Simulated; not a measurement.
# S2Tl4, RPBE: a self-consistent calculation at fixed positions

Program: an electronic-structure code (development build), plane waves with its own PAW datasets. The cell is strained, with displaced atoms. It was generated, and needn't be a real material.

## Input

Lengths are in Å, energies in eV and positions fractional. Keys for the starting density, mixing and convergence are left out.

```yaml
crystal:
  lattice:
    - [6.112972, 0.14079, -0.06967]
    - [-2.934558, 5.376474, 0.10051]
    - [-0.091011, 0.099065, 8.238958]
  atoms:
    - { symbol: S, position: [0.324811, 0.619049, 0.266173] }
    - { symbol: S, position: [0.657791, 0.339795, 0.715391] }
    - { symbol: Tl, position: [0.040846, 0.019904, 0.997916] }
    - { symbol: Tl, position: [0.986516, 0.974663, 0.501399] }
    - { symbol: Tl, position: [0.686085, 0.341413, 0.221654] }
    - { symbol: Tl, position: [0.293555, 0.664973, 0.767816] }
kpoints:
  mp_grid: { grid: [4, 4, 3], shift: [0.0, 0.0, 0.5] }
magnetization:
  spin_polarized: false
scf:
  occupations: { method: fermi_dirac }
  lower_state_search: "off"
hamiltonian:
  pseudopotentials: { kind: paw }
  xc: rpbe
basis:
  ecutwfc: 420
```

## Result

- Free energy: -47647.2539 eV per cell, -7941.2090 eV per atom (its zero depends on the PAW datasets)
- Energy extrapolated to zero smearing: -47647.2462 eV per cell
- Valence electrons: 64
- k-points at the start of the run: 26
- Spin: not polarised

Electrons near each atom are the smooth valence density's integral over a sphere (radii in Å: S 1.32, Tl 1.40). The spheres may overlap, only waves up to 11 Å⁻¹ are summed, and the values aren't ionic charges.

| Atom | Electrons |
|---|---|
| S 1 | 4.99 |
| S 2 | 4.99 |
| Tl 3 | 11.08 |
| Tl 4 | 11.08 |
| Tl 5 | 11.09 |
| Tl 6 | 11.09 |

Long-wave Fourier components of the smooth valence density, as its integral over the cell times exp(-iG·r), in electrons:

| h k l | d, Å | Re | Im |
|---|---|---|---|
| 0 0 1 | 8.236 | 1.58 | 0.27 |
| 0 1 0 | 5.441 | 3.20 | -0.27 |
| 1 0 0 | 5.433 | 8.39 | -2.45 |
| 1 -1 0 | 5.225 | 4.04 | -2.90 |
| 0 1 1 | 4.593 | -10.0 | -1.29 |
| 1 0 -1 | 4.553 | -10.7 | -4.01 |
| 1 0 1 | 4.518 | 9.64 | -2.13 |
| 0 1 -1 | 4.489 | 8.74 | -4.04 |
| 1 -1 -1 | 4.477 | 5.09 | 0.92 |
| 1 -1 1 | 4.349 | -7.54 | -2.32 |
| 0 0 2 | 4.118 | -6.86 | -1.95 |
| 0 1 2 | 3.324 | 21.3 | 1.06 |
| 1 0 -2 | 3.295 | 16.7 | -1.43 |
| 1 -1 -2 | 3.285 | 31.1 | -2.11 |

This state isn't known to be the ground state.
